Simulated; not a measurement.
# AuZn2Cu, r2SCAN: a self-consistent calculation at fixed positions

Program: an electronic-structure code (development build), plane waves with its own PAW datasets. The cell is strained, with displaced atoms. It was generated, and needn't be a real material.

## Input

Lengths are in Å, energies in eV and positions fractional. Keys for the starting density, mixing and convergence are left out.

```yaml
crystal:
  lattice:
    - [-0.000356, 3.037693, 3.031512]
    - [3.041468, 0.001891, 3.029265]
    - [3.047398, 3.041377, -0.004039]
  atoms:
    - { symbol: Au, position: [0.002023, 0.010169, 0.003957] }
    - { symbol: Zn, position: [0.243906, 0.247975, 0.250222] }
    - { symbol: Zn, position: [0.75887, 0.759333, 0.738456] }
    - { symbol: Cu, position: [0.500089, 0.489645, 0.504536] }
kpoints:
  mp_grid: { grid: [5, 5, 5], shift: [0.5, 0.0, 0.0] }
magnetization:
  spin_polarized: false
scf:
  occupations: { method: methfessel_paxton, width: 0.0909 }
  lower_state_search: "off"
hamiltonian:
  pseudopotentials: { kind: paw }
  xc: r2scan
basis:
  ecutwfc: 500
```

## Result

- Free energy: -26446.6701 eV per cell, -6611.6675 eV per atom (its zero depends on the PAW datasets)
- Energy extrapolated to zero smearing: -26446.6701 eV per cell
- Valence electrons: 62
- k-points at the start of the run: 63
- Spin: not polarised

Electrons near each atom are the smooth valence density's integral over a sphere (radii in Å: Au 1.40, Zn 1.40, Cu 1.40). The spheres may overlap, only waves up to 11 Å⁻¹ are summed, and the values aren't ionic charges.

| Atom | Electrons |
|---|---|
| Au 1 | 18.12 |
| Zn 2 | 11.49 |
| Zn 3 | 11.48 |
| Cu 4 | 18.59 |

Long-wave Fourier components of the smooth valence density, as the integral over the cell of the density times exp(-iG·r), in electrons:

| h k l | d, Å | Re | Im |
|---|---|---|---|
| 0 0 1 | 3.514 | -2.97 | 0.09 |
| 1 0 0 | 3.508 | -1.45 | -0.17 |
| 1 1 1 | 3.508 | -3.20 | -1.91 |
| 0 1 0 | 3.505 | -1.65 | -1.87 |
| 0 1 1 | 3.045 | 9.49 | -0.74 |
| 1 0 1 | 3.039 | 9.52 | -1.34 |
| 1 1 0 | 3.032 | 9.51 | 0.58 |
| 1 1 2 | 2.153 | 33.4 | -0.37 |
| 1 0 -1 | 2.151 | 33.3 | -0.16 |
| 1 -1 0 | 2.149 | 33.3 | -0.20 |
| 0 1 -1 | 2.147 | 33.2 | 0.03 |
| 1 2 1 | 2.146 | 33.1 | -0.34 |
| 2 1 1 | 2.146 | 33.2 | -0.53 |
| 0 1 2 | 1.837 | -4.20 | -0.76 |

This state isn't known to be the ground state.
